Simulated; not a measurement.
# Ag3Bi3S6, a composed functional: a self-consistent calculation at fixed positions

Program: an electronic-structure code (development build), plane waves with its own PAW datasets. The cell is disordered. It was generated, and needn't be a real material.

## Input

Lengths are in Å, energies in eV and positions fractional. Keys for the starting density, mixing and convergence are left out.

```yaml
crystal:
  lattice:
    - [6.191445, 1.348875, -0.749877]
    - [0.11631, 7.105031, -2.019992]
    - [-1.238057, 0.257606, 6.267796]
  atoms:
    - { symbol: Ag, position: [0.34923, 0.764412, 0.207917] }
    - { symbol: Ag, position: [0.946504, 0.627473, 0.285312] }
    - { symbol: Ag, position: [0.736349, 0.337459, 0.901594] }
    - { symbol: Bi, position: [0.684391, 0.024001, 0.419913] }
    - { symbol: Bi, position: [0.66168, 0.435236, 0.431458] }
    - { symbol: Bi, position: [0.969938, 0.647094, 0.81504] }
    - { symbol: S, position: [0.586167, 0.863171, 0.954038] }
    - { symbol: S, position: [0.272267, 0.387836, 0.098118] }
    - { symbol: S, position: [0.935889, 0.011086, 0.094664] }
    - { symbol: S, position: [0.152053, 0.90988, 0.571542] }
    - { symbol: S, position: [0.375268, 0.605378, 0.710363] }
    - { symbol: S, position: [0.372571, 0.155252, 0.776827] }
kpoints:
  mp_grid: { grid: [3, 3, 3], shift: [0.5, 0.0, 0.0] }
magnetization:
  spin_polarized: false
scf:
  occupations: { method: fermi_dirac }
  lower_state_search: "off"
hamiltonian:
  pseudopotentials: { kind: paw }
  xc: { exchange: { rpbe: 0.23, pbe: 0.77 }, correlation: pbe }
basis:
  ecutwfc: 420
```

## Result

- Free energy: -65389.7297 eV per cell, -5449.1441 eV per atom (its zero depends on the PAW datasets)
- Energy extrapolated to zero smearing: -65389.6279 eV per cell
- Valence electrons: 138
- k-points at the start of the run: 14
- Spin: not polarised

Electrons near each atom are the smooth valence density's integral over a sphere (radii in Å: Ag 1.40, Bi 1.40, S 1.32). The spheres may overlap, only waves up to 11 Å⁻¹ are summed, and the values aren't ionic charges.

| Atom | Electrons |
|---|---|
| Ag 1 | 17.94 |
| Ag 2 | 17.98 |
| Ag 3 | 17.90 |
| Bi 4 | 12.71 |
| Bi 5 | 12.83 |
| Bi 6 | 12.74 |
| S 7 | 5.14 |
| S 8 | 5.15 |
| S 9 | 5.14 |
| S 10 | 5.14 |
| S 11 | 5.17 |
| S 12 | 5.08 |

Long-wave Fourier components of the smooth valence density, as the integral over the cell of the density times exp(-iG·r), in electrons:

| h k l | d, Å | Re | Im |
|---|---|---|---|
| 0 1 0 | 7.046 | -18.9 | 20.1 |
| 0 0 1 | 6.020 | 5.24 | -15.4 |
| 1 0 0 | 5.979 | 1.03 | 21.6 |
| 1 1 0 | 5.077 | 12.1 | 5.11 |
| 0 1 -1 | 5.021 | -26.4 | -1.38 |
| 1 0 -1 | 4.902 | 8.40 | -5.55 |
| 1 1 -1 | 4.747 | 1.66 | -6.54 |
| 0 1 1 | 4.233 | 15.0 | -4.56 |
| 1 -1 0 | 4.173 | -32.8 | -21.5 |
| 1 0 1 | 3.793 | -1.26 | -3.62 |
| 1 -1 -1 | 3.554 | -15.3 | -2.96 |
| 0 2 0 | 3.523 | -3.77 | -1.13 |
| 1 2 -1 | 3.382 | -7.71 | 6.54 |
| 1 1 1 | 3.363 | 2.03 | -5.20 |

This state isn't known to be the ground state.
